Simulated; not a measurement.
# I6B2, a composed functional: a self-consistent calculation at fixed positions

Program: an electronic-structure code (development build), plane waves with its own PAW datasets. The cell is strained, with displaced atoms. It was generated, and needn't be a real material.

## Input

Lengths are in Å, energies in eV and positions fractional. Keys for the starting density, mixing and convergence are left out.

```yaml
crystal:
  lattice:
    - [7.038681, 0.000281, -0.001149]
    - [-3.519097, 6.097072, 0.000516]
    - [-0.001225, -7.3e-05, 7.505951]
  atoms:
    - { symbol: I, position: [0.989458, 0.308638, 0.271681] }
    - { symbol: I, position: [0.661884, 0.067197, 0.750409] }
    - { symbol: I, position: [0.596536, 0.648394, 0.248048] }
    - { symbol: I, position: [0.983593, 0.605632, 0.739649] }
    - { symbol: I, position: [0.352645, 0.975395, 0.243832] }
    - { symbol: I, position: [0.36513, 0.335911, 0.721263] }
    - { symbol: B, position: [0.379273, 0.704497, 0.267274] }
    - { symbol: B, position: [0.668414, 0.35056, 0.729225] }
kpoints:
  mp_grid: { grid: [3, 3, 3], shift: [0.0, 0.0, 0.0] }
magnetization:
  spin_polarized: false
scf:
  occupations: { method: methfessel_paxton, width: 0.0336 }
  lower_state_search: "off"
hamiltonian:
  pseudopotentials: { kind: paw }
  xc:
    exchange: { pbe: { weight: 1.0, kappa: 1.296, mu: 0.1932 } }
    correlation: pbesol
total_charge: 1
basis:
  ecutwfc: 420
```

## Result

- Free energy: -45339.4717 eV per cell, -5667.4340 eV per atom (its zero depends on the PAW datasets)
- Energy extrapolated to zero smearing: -45339.4712 eV per cell
- Valence electrons: 107
- k-points at the start of the run: 14
- Spin: not polarised

Electrons near each atom are the smooth valence density's integral over a sphere (radii in Å: I 1.40, B 1.15). The spheres may overlap, only waves up to 11 Å⁻¹ are summed, and the values aren't ionic charges.

| Atom | Electrons |
|---|---|
| I 1 | 14.94 |
| I 2 | 15.21 |
| I 3 | 15.41 |
| I 4 | 15.15 |
| I 5 | 15.15 |
| I 6 | 15.12 |
| B 7 | 3.20 |
| B 8 | 3.12 |

Long-wave Fourier components of the smooth valence density, as its integral over the cell times exp(-iG·r), in electrons:

| h k l | d, Å | Re | Im |
|---|---|---|---|
| 0 0 1 | 7.506 | -5.65 | -0.11 |
| 0 1 0 | 6.097 | -7.31 | -9.00 |
| 1 0 0 | 6.096 | -11.8 | 1.01 |
| 1 -1 0 | 6.096 | -13.2 | 3.16 |
| 1 0 -1 | 4.733 | 7.08 | -2.48 |
| 0 1 -1 | 4.733 | -9.37 | 9.64 |
| 1 -1 -1 | 4.733 | -16.1 | 4.25 |
| 0 1 1 | 4.732 | 15.9 | -2.78 |
| 1 0 1 | 4.731 | -9.59 | 4.91 |
| 1 -1 1 | 4.731 | 14.0 | -5.90 |
| 0 0 2 | 3.753 | -73.1 | -3.76 |
| 1 1 0 | 3.520 | -20.0 | -5.15 |
| 1 -2 0 | 3.520 | -31.2 | -1.18 |
| 2 -1 0 | 3.519 | -31.6 | -3.24 |

This state isn't known to be the ground state.
